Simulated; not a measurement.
# Sb4Mg4Sn4, PBE with spin-orbit coupling: a self-consistent calculation at fixed positions

Program: an electronic-structure code (development build), plane waves with its own PAW datasets. The cell is a known structure type with other elements put in, at an estimated volume. It was generated, and needn't be a real material.

## Input

Lengths are in Å, energies in eV and positions fractional. Keys for the starting density, mixing and convergence are left out.

```yaml
crystal:
  lattice:
    - [-5.57746, 0.0, 0.0]
    - [2.78873, 0.0, 9.729462]
    - [2.78873, 5.001648, 0.0]
  atoms:
    - { symbol: Sb, position: [0.54823, 0.09646, 0.25] }
    - { symbol: Sb, position: [0.70177, 0.40354, 0.25] }
    - { symbol: Sb, position: [0.45177, 0.90354, 0.75] }
    - { symbol: Sb, position: [0.29823, 0.59646, 0.75] }
    - { symbol: Mg, position: [0.99921, 0.99842, 0.25] }
    - { symbol: Mg, position: [0.25079, 0.50158, 0.25] }
    - { symbol: Mg, position: [0.00079, 0.00158, 0.75] }
    - { symbol: Mg, position: [0.74921, 0.49842, 0.75] }
    - { symbol: Sn, position: [0.2952, 0.25, 0.5904] }
    - { symbol: Sn, position: [0.9548, 0.25, 0.9096] }
    - { symbol: Sn, position: [0.7048, 0.75, 0.4096] }
    - { symbol: Sn, position: [0.0452, 0.75, 0.0904] }
kpoints:
  mp_grid: { grid: [4, 2, 4], shift: [0.0, 0.0, 0.5] }
magnetization:
  noncollinear: true
  spin_orbit: true
scf:
  occupations: { method: methfessel_paxton, width: 0.048 }
hamiltonian:
  pseudopotentials: { kind: paw_fr }
  xc: pbe
basis:
  ecutwfc: 420
```

## Result

- Free energy: -57747.7392 eV per cell, -4812.3116 eV per atom (its zero depends on the PAW datasets)
- Energy extrapolated to zero smearing: -57747.7395 eV per cell
- Valence electrons: 156
- k-points at the start of the run: 12
- Spin: spinor wavefunctions, with every site's spin moment under 0.01 μB

Electrons near each atom are the smooth valence density's integral over a sphere (radii in Å: Sb 1.40, Mg 1.40, Sn 1.40). The spheres may overlap, only waves up to 11 Å⁻¹ are summed, and the values aren't ionic charges.

| Atom | Electrons |
|---|---|
| Sb 1 | 13.08 |
| Sb 2 | 13.08 |
| Sb 3 | 13.08 |
| Sb 4 | 13.08 |
| Mg 5 | 9.11 |
| Mg 6 | 9.11 |
| Mg 7 | 9.11 |
| Mg 8 | 9.11 |
| Sn 9 | 12.23 |
| Sn 10 | 12.23 |
| Sn 11 | 12.23 |
| Sn 12 | 12.23 |

Long-wave Fourier components of the smooth valence density, as its integral over the cell times exp(-iG·r), in electrons:

| h k l | d, Å | Re | Im |
|---|---|---|---|
| 0 2 0 | 4.865 | 6.40 | 0.00 |
| 1 0 0 | 4.726 | 2.05 | 0.00 |
| 1 0 -1 | 4.726 | 2.05 | 0.00 |
| 1 -1 0 | 4.726 | 2.06 | 0.00 |
| 1 -1 -1 | 4.726 | -2.06 | 0.00 |
| 0 1 1 | 4.448 | -2.95 | 0.00 |
| 0 1 -1 | 4.448 | 2.95 | 0.00 |
| 1 1 0 | 3.895 | 6.31 | 0.00 |
| 1 1 -1 | 3.895 | -6.31 | 0.00 |
| 1 -2 0 | 3.895 | 6.31 | 0.00 |
| 1 -2 -1 | 3.895 | 6.31 | 0.00 |
| 1 2 0 | 3.041 | -16.2 | 0.00 |
| 1 2 -1 | 3.041 | -16.2 | 0.00 |
| 1 -3 0 | 3.041 | -16.3 | 0.00 |

This state isn't known to be the ground state.
